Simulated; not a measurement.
# Pr4Au2P4O2, r2SCAN +U: a self-consistent calculation at fixed positions

Program: an electronic-structure code (development build), plane waves with its own PAW datasets. The cell is strained, with displaced atoms. It was generated, and needn't be a real material.

## Input

Lengths are in Å, energies in eV and positions fractional. Keys for the starting density, mixing and convergence are left out.

```yaml
crystal:
  lattice:
    - [-0.019583, 4.154347, -0.024371]
    - [7.500631, -2.111997, 0.029929]
    - [-1.04287, 2.125173, -7.430616]
  atoms:
    - { symbol: Pr, position: [0.127043, 0.966189, 0.669013] }
    - { symbol: Pr, position: [0.891917, 0.072176, 0.309635] }
    - { symbol: Pr, position: [0.119778, 0.630746, 0.28613] }
    - { symbol: Pr, position: [0.783119, 0.370602, 0.712469] }
    - { symbol: Au, position: [0.427961, 0.717229, 0.865695] }
    - { symbol: Au, position: [0.594594, 0.301574, 0.124496] }
    - { symbol: P, position: [0.161933, 0.264545, 0.964467] }
    - { symbol: P, position: [0.888295, 0.726953, 0.028274] }
    - { symbol: P, position: [0.531963, 0.653097, 0.549762] }
    - { symbol: P, position: [0.42563, 0.353823, 0.452286] }
    - { symbol: O, position: [0.274789, 0.925692, 0.348425] }
    - { symbol: O, position: [0.780635, 0.087928, 0.625366] }
kpoints:
  mp_grid: { grid: [5, 3, 3], shift: [0.5, 0.5, 0.5] }
magnetization:
  spin_polarized: false
scf:
  occupations: { method: gaussian, width: 0.0556 }
hamiltonian:
  pseudopotentials: { kind: paw }
  xc: r2scan
  hubbard:
    projectors: all-electron-ortho-atomic
    sites: [{ species: P, l: p, u_eff: 1.58 }]
basis:
  ecutwfc: 500
```

## Result

- Free energy: -58301.4209 eV per cell, -4858.4517 eV per atom (its zero depends on the PAW datasets)
- Energy extrapolated to zero smearing: -58301.3792 eV per cell
- Valence electrons: 122
- k-points at the start of the run: 23
- Spin: not polarised

Electrons near each atom are the smooth valence density's integral over a sphere (radii in Å: Pr 1.40, Au 1.40, P 1.39, O 0.95). The spheres may overlap, only waves up to 11 Å⁻¹ are summed, and the values aren't ionic charges.

| Atom | Electrons |
|---|---|
| Pr 1 | 10.57 |
| Pr 2 | 10.45 |
| Pr 3 | 10.52 |
| Pr 4 | 10.54 |
| Au 5 | 18.15 |
| Au 6 | 18.13 |
| P 7 | 4.82 |
| P 8 | 4.80 |
| P 9 | 4.88 |
| P 10 | 4.86 |
| O 11 | 5.74 |
| O 12 | 5.82 |

Eigenvalues of the Hubbard occupation matrices (for one spin):

- P 7 3p: 0.64 0.65 0.72
- P 8 3p: 0.65 0.65 0.71
- P 9 3p: 0.52 0.67 0.70
- P 10 3p: 0.52 0.66 0.69

Long-wave Fourier components of the smooth valence density, as its integral over the cell times exp(-iG·r), in electrons:

| h k l | d, Å | Re | Im |
|---|---|---|---|
| 0 1 0 | 7.417 | 0.46 | -2.24 |
| 0 0 1 | 7.416 | 2.39 | -0.29 |
| 0 1 -1 | 5.655 | -2.65 | 0.17 |
| 0 1 1 | 4.911 | -23.7 | 1.35 |
| 1 -1 1 | 3.918 | -15.5 | 1.80 |
| 1 0 0 | 3.881 | -7.39 | 1.98 |
| 1 0 1 | 3.830 | -14.9 | -3.46 |
| 1 -1 0 | 3.822 | -10.4 | -3.37 |
| 0 2 0 | 3.708 | -15.0 | -0.56 |
| 0 0 2 | 3.708 | -15.8 | -1.51 |
| 0 2 -1 | 3.520 | -22.5 | 4.13 |
| 0 1 -2 | 3.520 | 23.4 | -0.95 |
| 1 -1 2 | 3.191 | -12.2 | 0.13 |
| 1 -2 1 | 3.187 | 29.3 | 6.06 |

This state isn't known to be the ground state.
